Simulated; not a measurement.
# F6CdPd, r2SCAN with spin-orbit coupling: a self-consistent calculation at fixed positions

Program: an electronic-structure code (development build), plane waves with its own PAW datasets. The cell is strained, with displaced atoms. It was generated, and needn't be a real material.

## Input

Lengths are in Å, energies in eV and positions fractional. Keys for the starting density, mixing and convergence are left out.

```yaml
crystal:
  lattice:
    - [5.037634, -0.037168, 0.105027]
    - [-2.551005, 4.506486, -0.013439]
    - [-2.430377, 1.557154, 4.751137]
  atoms:
    - { symbol: F, position: [0.242562, 0.084445, 0.75018] }
    - { symbol: F, position: [0.916118, 0.413395, 0.752498] }
    - { symbol: F, position: [0.585067, 0.760009, 0.744667] }
    - { symbol: F, position: [0.753047, 0.920813, 0.250189] }
    - { symbol: F, position: [0.075129, 0.581134, 0.249515] }
    - { symbol: F, position: [0.42081, 0.255294, 0.243241] }
    - { symbol: Cd, position: [0.494804, 0.499096, 0.496466] }
    - { symbol: Pd, position: [0.00966, 0.001974, 0.004366], spin: 1, spin_axis: [-0.43718, 0.2801, 0.85464] }
kpoints:
  mp_grid: { grid: [4, 4, 4], shift: [0.5, 0.0, 0.0] }
magnetization:
  noncollinear: true
  spin_orbit: true
scf:
  occupations: { method: fermi_dirac }
hamiltonian:
  pseudopotentials: { kind: paw_fr }
  xc: r2scan
basis:
  ecutwfc: 500
```

## Result

- Free energy: -20092.8813 eV per cell, -2511.6102 eV per atom (its zero depends on the PAW datasets)
- Energy extrapolated to zero smearing: -20092.8796 eV per cell
- Valence electrons: 80
- k-points at the start of the run: 64
- Spin: spinor wavefunctions, with every site's spin moment under 0.01 μB

Electrons near each atom are the smooth valence density's integral over a sphere (radii in Å: F 0.96, Cd 1.40, Pd 1.40). The spheres may overlap, only waves up to 11 Å⁻¹ are summed, and the values aren't ionic charges.

| Atom | Electrons |
|---|---|
| F 1 | 6.70 |
| F 2 | 6.65 |
| F 3 | 6.64 |
| F 4 | 6.69 |
| F 5 | 6.66 |
| F 6 | 6.65 |
| Cd 7 | 18.94 |
| Pd 8 | 17.05 |

Long-wave Fourier components of the smooth valence density, as its integral over the cell times exp(-iG·r), in electrons:

| h k l | d, Å | Re | Im |
|---|---|---|---|
| 0 0 1 | 4.787 | -1.87 | -0.75 |
| 0 1 0 | 4.261 | -1.84 | -0.62 |
| 1 0 0 | 4.227 | -1.61 | -0.83 |
| 1 -1 -1 | 4.191 | -1.55 | -0.78 |
| 0 1 1 | 3.836 | 28.2 | -0.03 |
| 1 -1 0 | 3.811 | 28.2 | 0.03 |
| 1 0 -1 | 3.656 | 27.4 | -0.58 |
| 1 0 1 | 2.835 | 24.0 | -0.33 |
| 0 1 -1 | 2.779 | 23.3 | -0.99 |
| 1 -1 -2 | 2.749 | 23.2 | 0.14 |
| 1 -2 -1 | 2.589 | 7.53 | -0.50 |
| 1 1 0 | 2.555 | 7.22 | -0.13 |
| 2 -1 -1 | 2.517 | 6.56 | -0.66 |
| 1 -1 1 | 2.439 | -2.65 | -1.62 |

This state isn't known to be the ground state.
